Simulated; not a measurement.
# Au2Cr2S4, r2SCAN +U with spin-orbit coupling: a self-consistent calculation at fixed positions

Program: an electronic-structure code (development build), plane waves with its own PAW datasets. The cell matches entry 1510099 of the Crystallography Open Database, at 1.041 times its volume per atom.

## Input

Lengths are in Å, energies in eV and positions fractional. Keys for the starting density, mixing and convergence are left out.

```yaml
crystal:
  lattice:
    - [0.0, 6.112024, 0.0]
    - [3.52878, 0.0, 0.0]
    - [-1.76439, 1.018667, 7.249821]
  atoms:
    - { symbol: Au, position: [0.08365, 0.74905, 0.4982] }
    - { symbol: Au, position: [0.58365, 0.24905, 0.4982] }
    - { symbol: Cr, position: [0.33335, 0.99995, 0.9999], spin: 3, spin_axis: [-0.21984, 0.43626, -0.87255] }
    - { symbol: Cr, position: [0.83335, 0.49995, 0.9999], spin: 3, spin_axis: [-0.21984, 0.43626, -0.87255] }
    - { symbol: S, position: [0.02985, 0.91045, 0.821] }
    - { symbol: S, position: [0.52985, 0.41045, 0.821] }
    - { symbol: S, position: [0.13735, 0.58795, 0.176] }
    - { symbol: S, position: [0.63735, 0.08795, 0.176] }
kpoints:
  mp_grid: { grid: [3, 5, 3], shift: [0.0, 0.5, 0.5] }
magnetization:
  noncollinear: true
  spin_orbit: true
scf:
  occupations: { method: fermi_dirac }
hamiltonian:
  pseudopotentials: { kind: paw_fr }
  xc: r2scan
  hubbard:
    projectors: all-electron-ortho-atomic
    sites: [{ species: Cr, l: d, u: 2.45, j: 0.51 }]
basis:
  ecutwfc: 500
```

## Result

- Free energy: -36666.5487 eV per cell, -4583.3186 eV per atom (its zero depends on the PAW datasets)
- Energy extrapolated to zero smearing: -36666.5485 eV per cell
- Valence electrons: 90
- k-points at the start of the run: 45
- Spin: spinor wavefunctions
- Total spin moment of the cell: about (-1.3, 2.6, -5.2) μB

Electrons near each atom are the smooth valence density's integral over a sphere (radii in Å: Au 1.40, Cr 1.40, S 1.32). The spheres may overlap, only waves up to 11 Å⁻¹ are summed, and the values aren't ionic charges. The spin moments are the program's own, under a smooth weight round each atom that overlaps its neighbours', so an atom can show some of a neighbour's spin and they needn't add up to the total.

| Atom | Electrons | Spin moment (x, y, z), μB |
|---|---|---|
| Au 1 | 17.84 | 0.00, 0.00, 0.00 |
| Au 2 | 17.84 | 0.00, 0.00, 0.00 |
| Cr 3 | 13.38 | -0.60, 1.18, -2.37 |
| Cr 4 | 13.38 | -0.60, 1.18, -2.37 |
| S 5 | 5.54 | 0.00, 0.01, -0.01 |
| S 6 | 5.54 | 0.00, 0.01, -0.01 |
| S 7 | 5.55 | 0.00, 0.01, -0.01 |
| S 8 | 5.55 | 0.00, 0.01, -0.01 |

Eigenvalues of the Hubbard occupation matrices (spin and orbital together):

- Cr 3 3d: 0.04 0.07 0.07 0.30 0.31 0.45 0.45 0.98 0.99 0.99
- Cr 4 3d: 0.04 0.07 0.07 0.30 0.31 0.45 0.45 0.98 0.99 0.99

Long-wave Fourier components of the smooth valence density, as its integral over the cell times exp(-iG·r), in electrons:

| h k l | d, Å | Re | Im |
|---|---|---|---|
| 0 0 1 | 7.250 | 0.10 | -0.29 |
| 0 0 2 | 3.625 | 39.5 | 0.49 |
| 1 1 0 | 3.026 | 6.42 | 11.4 |
| 1 -1 1 | 3.026 | 6.43 | 11.3 |
| 2 0 0 | 3.026 | 6.42 | -11.4 |
| 1 1 -1 | 2.942 | -21.9 | -37.6 |
| 1 -1 0 | 2.942 | -21.9 | -37.6 |
| 2 0 1 | 2.942 | -21.9 | 37.6 |
| 2 0 -1 | 2.664 | -15.0 | 26.5 |
| 1 1 1 | 2.664 | -15.0 | -26.5 |
| 1 -1 2 | 2.664 | -15.0 | -26.5 |
| 1 1 -2 | 2.501 | -1.68 | -3.39 |
| 1 -1 -1 | 2.501 | -1.67 | -3.40 |
| 2 0 2 | 2.501 | -1.68 | 3.39 |

This state isn't known to be the ground state.
